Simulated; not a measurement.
# Cu2C4N4S4, PBE: a self-consistent calculation at fixed positions

Program: an electronic-structure code (development build), plane waves with its own PAW datasets. The cell matches entry 1559345 of the Crystallography Open Database, at 0.999 times its volume per atom.

## Input

Lengths are in Å, energies in eV and positions fractional. Keys for the starting density, mixing and convergence are left out.

```yaml
crystal:
  lattice:
    - [7.82891088, 0.0, 0.0]
    - [-2.25457343, 5.185247, 0.0]
    - [0.52104973, 1.10466541, 5.94111648]
  symmetry: { detect: false, time_reversal: true }
  atoms:
    - { symbol: Cu, position: [0.0, 0.0, 0.0], spin: 1.0 }
    - { symbol: Cu, position: [0.5, 0.0, 0.0], spin: 1.0 }
    - { symbol: C, position: [0.36999, 0.51547, 0.78756] }
    - { symbol: C, position: [0.86999, 0.51547, 0.78756] }
    - { symbol: C, position: [0.13001, 0.48453, 0.21244] }
    - { symbol: C, position: [0.63001, 0.48453, 0.21244] }
    - { symbol: "N", position: [0.06439, 0.28463, 0.15861] }
    - { symbol: "N", position: [0.56439, 0.28463, 0.15861] }
    - { symbol: "N", position: [0.43561, 0.71537, 0.84139] }
    - { symbol: "N", position: [0.93561, 0.71537, 0.84139] }
    - { symbol: S, position: [0.274805, 0.22294, 0.71543] }
    - { symbol: S, position: [0.774805, 0.22294, 0.71543] }
    - { symbol: S, position: [0.225195, 0.77706, 0.28457] }
    - { symbol: S, position: [0.725195, 0.77706, 0.28457] }
kpoints:
  mp_grid: { grid: [3, 4, 3], shift: [0.0, 0.0, 0.0] }
magnetization:
  spin_polarized: true
scf:
  occupations: { method: fermi_dirac }
  lower_state_search: standard
hamiltonian:
  pseudopotentials: { kind: paw }
  xc: pbe
basis:
  ecutwfc: 420
```

## Result

- Free energy: -19393.9690 eV per cell, -1385.2835 eV per atom (its zero depends on the PAW datasets)
- Energy extrapolated to zero smearing: -19393.9328 eV per cell
- Valence electrons: 98
- k-points at the start of the run: 19
- Spin: collinear
- Total spin moment of the cell: about 0.0 μB

Electrons near each atom are the smooth valence density's integral over a sphere (radii in Å: Cu 1.40, C 1.06, N 1.02, S 1.32). The spheres may overlap, only waves up to 11 Å⁻¹ are summed, and the values aren't ionic charges. The spin moments are the program's own, from other spheres that don't overlap.

| Atom | Electrons | Spin moment, μB |
|---|---|---|
| Cu 1 | 18.85 | 0.37 |
| Cu 2 | 18.85 | -0.37 |
| C 3 | 4.91 | 0.00 |
| C 4 | 4.91 | 0.00 |
| C 5 | 4.91 | 0.00 |
| C 6 | 4.91 | 0.00 |
| N 7 | 5.43 | 0.01 |
| N 8 | 5.43 | -0.01 |
| N 9 | 5.43 | -0.01 |
| N 10 | 5.43 | 0.01 |
| S 11 | 5.60 | 0.04 |
| S 12 | 5.60 | -0.04 |
| S 13 | 5.60 | -0.04 |
| S 14 | 5.60 | 0.04 |

Long-wave Fourier components of the smooth valence density, as the integral over the cell of the density times exp(-iG·r), in electrons:

| h k l | d, Å | Re | Im |
|---|---|---|---|
| 0 0 1 | 5.941 | 43.8 | 0.00 |
| 0 1 0 | 5.098 | 20.6 | 0.00 |
| 0 1 1 | 4.274 | 28.2 | 0.00 |
| 2 -1 0 | 3.727 | 35.5 | 0.00 |
| 0 1 -1 | 3.561 | 27.0 | 0.00 |
| 2 0 0 | 3.548 | 28.2 | 0.00 |
| 2 0 1 | 3.274 | 15.9 | 0.00 |
| 2 -1 1 | 3.196 | 63.8 | 0.00 |
| 2 -1 -1 | 3.120 | 6.93 | 0.00 |
| 0 0 2 | 2.971 | 6.43 | 0.00 |
| 2 0 -1 | 2.860 | 53.9 | 0.00 |
| 0 1 2 | 2.799 | 19.7 | 0.00 |
| 2 -2 0 | 2.658 | 20.6 | 0.00 |
| 0 2 0 | 2.549 | 15.8 | 0.00 |

This state isn't known to be the ground state.
